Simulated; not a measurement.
# Sb2Sn2, a composed functional: a self-consistent calculation at fixed positions

Program: an electronic-structure code (development build), plane waves with its own PAW datasets. The cell is a known structure type with other elements put in, at an estimated volume. It was generated, and needn't be a real material.

## Input

Lengths are in Å, energies in eV and positions fractional. Keys for the starting density, mixing and convergence are left out.

```yaml
crystal:
  lattice:
    - [5.14682, 0.0, 0.0]
    - [0.0, 5.14682, 0.0]
    - [0.0, 0.0, 4.4048]
  atoms:
    - { symbol: Sb, position: [0.5, 0.5, 0.0] }
    - { symbol: Sn, position: [0.0, 0.5, 0.5] }
    - { symbol: Sn, position: [0.5, 0.0, 0.5] }
    - { symbol: Sb, position: [0.0, 0.0, 0.0] }
kpoints:
  mp_grid: { grid: [2, 2, 3], shift: [0, 0, 0] }
magnetization:
  spin_polarized: false
scf:
  occupations: { method: fermi_dirac }
hamiltonian:
  pseudopotentials: { kind: paw }
  xc:
    exchange: pbe
    correlation: pbe
    exx: [{ coeff: 0.156, omega: 0.744 }, { coeff: 0.064 }]
basis:
  ecutwfc: 420
```

## Result

The hybrid ran on the mesh above. Its free energy and density were then corrected to a 4×4×4 mesh, by adding the change that a PBE run showed between the two meshes.

- Free energy: -25025.9747 eV per cell, -6256.4937 eV per atom (its zero depends on the PAW datasets)
- Valence electrons: 58
- k-points at the start of the run: 6
- Spin: not polarised

Electrons near each atom are the smooth valence density's integral over a sphere (radii in Å: Sb 1.40, Sn 1.40). The spheres may overlap, only waves up to 11 Å⁻¹ are summed, and the values aren't ionic charges.

| Atom | Electrons |
|---|---|
| Sb 1 | 12.91 |
| Sn 2 | 12.03 |
| Sn 3 | 12.03 |
| Sb 4 | 12.91 |

Long-wave Fourier components of the smooth valence density, as its integral over the cell times exp(-iG·r), in electrons:

| h k l | d, Å | Re | Im |
|---|---|---|---|
| 0 0 1 | 4.405 | 1.74 | 0.00 |
| 1 1 0 | 3.639 | 1.62 | 0.00 |
| 1 -1 0 | 3.639 | 1.62 | 0.00 |
| 1 1 1 | 2.806 | 31.9 | 0.00 |
| 1 1 -1 | 2.806 | 31.9 | 0.00 |
| 1 -1 1 | 2.806 | 31.9 | 0.00 |
| 1 -1 -1 | 2.806 | 31.9 | 0.00 |
| 0 2 0 | 2.573 | 29.4 | 0.00 |
| 2 0 0 | 2.573 | 29.4 | 0.00 |
| 0 2 1 | 2.222 | 1.23 | 0.00 |
| 0 2 -1 | 2.222 | 1.23 | 0.00 |
| 2 0 1 | 2.222 | 1.23 | 0.00 |
| 2 0 -1 | 2.222 | 1.23 | 0.00 |
| 0 0 2 | 2.202 | 24.7 | 0.00 |

This state isn't known to be the ground state.
